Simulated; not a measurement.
# Yb4Rh6P4, r2SCAN: a self-consistent calculation at fixed positions

Program: an electronic-structure code (development build), plane waves with its own PAW datasets. The cell is a known structure type with other elements put in, at an estimated volume. It was generated, and needn't be a real material.

## Input

Lengths are in Å, energies in eV and positions fractional. Keys for the starting density, mixing and convergence are left out.

```yaml
crystal:
  lattice:
    - [4.447805, 0.0, 0.0]
    - [-2.223902, 3.851916, 0.0]
    - [-2.223902, 1.283972, 14.581634]
  atoms:
    - { symbol: Yb, position: [0.42303, 0.57697, 0.26909] }
    - { symbol: Yb, position: [0.57697, 0.42303, 0.73091] }
    - { symbol: Yb, position: [0.5, 0.5, 0.5] }
    - { symbol: Yb, position: [0.0, 0.0, 0.0] }
    - { symbol: Rh, position: [0.06424, 0.93576, 0.19272] }
    - { symbol: Rh, position: [0.93576, 0.06424, 0.80728] }
    - { symbol: Rh, position: [0.20272, 0.79728, 0.60816] }
    - { symbol: Rh, position: [0.79728, 0.20272, 0.39184] }
    - { symbol: Rh, position: [0.35619, 0.64381, 0.06857] }
    - { symbol: Rh, position: [0.64381, 0.35619, 0.93143] }
    - { symbol: P, position: [0.12563, 0.87437, 0.37689] }
    - { symbol: P, position: [0.87437, 0.12563, 0.62311] }
    - { symbol: P, position: [0.29116, 0.70884, 0.87348] }
    - { symbol: P, position: [0.70884, 0.29116, 0.12652] }
kpoints:
  mp_grid: { grid: [5, 5, 2], shift: [0.5, 0.5, 0.5] }
magnetization:
  spin_polarized: false
scf:
  occupations: { method: fermi_dirac }
  lower_state_search: standard
hamiltonian:
  pseudopotentials: { kind: paw }
  xc: r2scan
basis:
  ecutwfc: 500
```

## Result

- Free energy: -96761.3615 eV per cell, -6911.5258 eV per atom (its zero depends on the PAW datasets)
- Energy extrapolated to zero smearing: -96760.9797 eV per cell
- Valence electrons: 218
- k-points at the start of the run: 15
- Spin: not polarised

Electrons near each atom are the smooth valence density's integral over a sphere (radii in Å: Yb 1.40, Rh 1.40, P 1.39). The spheres may overlap, only waves up to 11 Å⁻¹ are summed, and the values aren't ionic charges.

| Atom | Electrons |
|---|---|
| Yb 1 | 22.14 |
| Yb 2 | 22.14 |
| Yb 3 | 22.05 |
| Yb 4 | 22.38 |
| Rh 5 | 16.29 |
| Rh 6 | 16.29 |
| Rh 7 | 16.26 |
| Rh 8 | 16.26 |
| Rh 9 | 16.28 |
| Rh 10 | 16.28 |
| P 11 | 4.54 |
| P 12 | 4.54 |
| P 13 | 4.36 |
| P 14 | 4.36 |

Long-wave Fourier components of the smooth valence density, as its integral over the cell times exp(-iG·r), in electrons:

| h k l | d, Å | Re | Im |
|---|---|---|---|
| 0 0 1 | 14.582 | 10.3 | 0.00 |
| 0 0 2 | 7.291 | 4.70 | 0.00 |
| 0 0 3 | 4.861 | 9.66 | 0.00 |
| 0 1 0 | 3.837 | -15.3 | 0.00 |
| 1 0 0 | 3.837 | -15.3 | 0.00 |
| 1 -1 -1 | 3.837 | -15.3 | 0.00 |
| 1 0 -1 | 3.793 | 44.1 | 0.00 |
| 0 1 1 | 3.793 | 44.1 | 0.00 |
| 1 -1 0 | 3.793 | 44.1 | 0.00 |
| 0 0 4 | 3.645 | 35.9 | 0.00 |
| 1 -1 -2 | 3.633 | 7.12 | 0.00 |
| 0 1 -1 | 3.633 | 7.12 | 0.00 |
| 1 0 1 | 3.633 | 7.12 | 0.00 |
| 1 0 -2 | 3.525 | 37.5 | 0.00 |

This state isn't known to be the ground state.
